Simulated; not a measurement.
# SbBa2O6DyCd2C4N4, revPBE +U: a self-consistent calculation at fixed positions

Program: an electronic-structure code (development build), plane waves with its own PAW datasets. The cell is a stack of two films. It was generated, and needn't be a real material.

## Input

Lengths are in Å, energies in eV and positions fractional. Keys for the starting density, mixing and convergence are left out.

```yaml
crystal:
  lattice:
    - [6.17165, -0.003312, -0.041634]
    - [0.003312, -6.208681, 0.00042]
    - [-0.076817, -0.000774, 11.447745]
  atoms:
    - { symbol: Sb, position: [0.522159, 0.557583, 0.270869] }
    - { symbol: Ba, position: [0.527322, 0.054645, 0.093909] }
    - { symbol: Ba, position: [0.0229, 0.560373, 0.093549] }
    - { symbol: O, position: [0.759435, 0.316138, 0.271221] }
    - { symbol: O, position: [0.022887, 0.058378, 0.080704] }
    - { symbol: O, position: [0.289271, 0.791272, 0.267142] }
    - { symbol: O, position: [0.526898, 0.558871, 0.103687] }
    - { symbol: O, position: [0.757117, 0.788881, 0.270123] }
    - { symbol: O, position: [0.285897, 0.319731, 0.269495] }
    - { symbol: Dy, position: [0.025971, 0.059121, 0.268895], spin: 5.0 }
    - { symbol: Cd, position: [0.662047, 0.922541, 0.43584] }
    - { symbol: C, position: [0.35243, 0.613656, 0.839012] }
    - { symbol: C, position: [0.352825, 0.22872, 0.615143] }
    - { symbol: C, position: [0.973078, 0.610842, 0.616593] }
    - { symbol: C, position: [0.971816, 0.228619, 0.840559] }
    - { symbol: Cd, position: [0.167513, 0.421587, 0.7278] }
    - { symbol: "N", position: [0.459071, 0.720184, 0.904556] }
    - { symbol: "N", position: [0.462528, 0.123981, 0.550789] }
    - { symbol: "N", position: [0.861261, 0.721958, 0.55317] }
    - { symbol: "N", position: [0.860987, 0.118934, 0.90344] }
kpoints:
  mp_grid: { grid: [3, 3, 2], shift: [0.5, 0.5, 0.0] }
magnetization:
  spin_polarized: true
scf:
  occupations: { method: fermi_dirac }
hamiltonian:
  pseudopotentials: { kind: paw }
  xc: revpbe
  hubbard: { projectors: atomic, sites: [{ species: Dy, l: f, u_eff: 2.69 }] }
basis:
  ecutwfc: 420
```

## Result

- Free energy: -51499.3521 eV per cell, -2574.9676 eV per atom (its zero depends on the PAW datasets)
- Energy extrapolated to zero smearing: -51499.3167 eV per cell
- Valence electrons: 167
- k-points at the start of the run: 10
- Spin: collinear
- Total spin moment of the cell: about 5.0 μB

Electrons near each atom are the smooth valence density's integral over a sphere (radii in Å: Sb 1.40, Ba 1.40, O 0.95, Dy 1.40, Cd 1.40, C 1.06, N 1.02). The spheres may overlap, only waves up to 11 Å⁻¹ are summed, and the values aren't ionic charges. The spin moments are the program's own, from other spheres that don't overlap.

| Atom | Electrons | Spin moment, μB |
|---|---|---|
| Sb 1 | 13.57 | 0.00 |
| Ba 2 | 7.32 | 0.00 |
| Ba 3 | 7.30 | 0.00 |
| O 4 | 5.60 | 0.00 |
| O 5 | 5.54 | 0.04 |
| O 6 | 5.63 | 0.00 |
| O 7 | 5.66 | 0.00 |
| O 8 | 5.67 | 0.00 |
| O 9 | 5.62 | 0.01 |
| Dy 10 | 17.89 | 4.86 |
| Cd 11 | 18.71 | 0.00 |
| C 12 | 4.54 | 0.00 |
| C 13 | 4.44 | 0.00 |
| C 14 | 4.40 | 0.00 |
| C 15 | 4.44 | 0.00 |
| Cd 16 | 19.22 | 0.00 |
| N 17 | 5.20 | 0.00 |
| N 18 | 5.24 | 0.00 |
| N 19 | 5.23 | 0.00 |
| N 20 | 5.15 | 0.00 |

Eigenvalues of the Hubbard occupation matrices (spin up; spin down):

- Dy 10 4f: 1.00 1.00 1.00 1.00 1.00 1.00 1.00; 0.01 0.02 0.02 0.04 0.05 0.98 1.00

Long-wave Fourier components of the smooth valence density, as its integral over the cell times exp(-iG·r), in electrons:

| h k l | d, Å | Re | Im |
|---|---|---|---|
| 0 0 1 | 11.447 | -5.09 | -41.3 |
| 0 1 0 | 6.209 | 3.06 | -0.78 |
| 1 0 0 | 6.171 | 1.65 | -0.39 |
| 0 0 2 | 5.723 | -37.4 | -0.47 |
| 1 0 -1 | 5.463 | -13.9 | -22.2 |
| 0 1 1 | 5.458 | -0.17 | -29.7 |
| 0 1 -1 | 5.457 | -22.1 | 18.1 |
| 1 0 1 | 5.402 | 28.5 | -0.08 |
| 1 1 0 | 4.379 | -7.72 | 5.42 |
| 1 -1 0 | 4.375 | 23.6 | 41.6 |
| 1 0 -2 | 4.225 | -2.09 | 34.4 |
| 0 1 2 | 4.208 | 18.4 | 30.4 |
| 0 1 -2 | 4.208 | 32.7 | -1.03 |
| 1 0 2 | 4.169 | -30.5 | 18.5 |

This state isn't known to be the ground state. An open f shell has many self-consistent states, and a run often ends in a higher one.
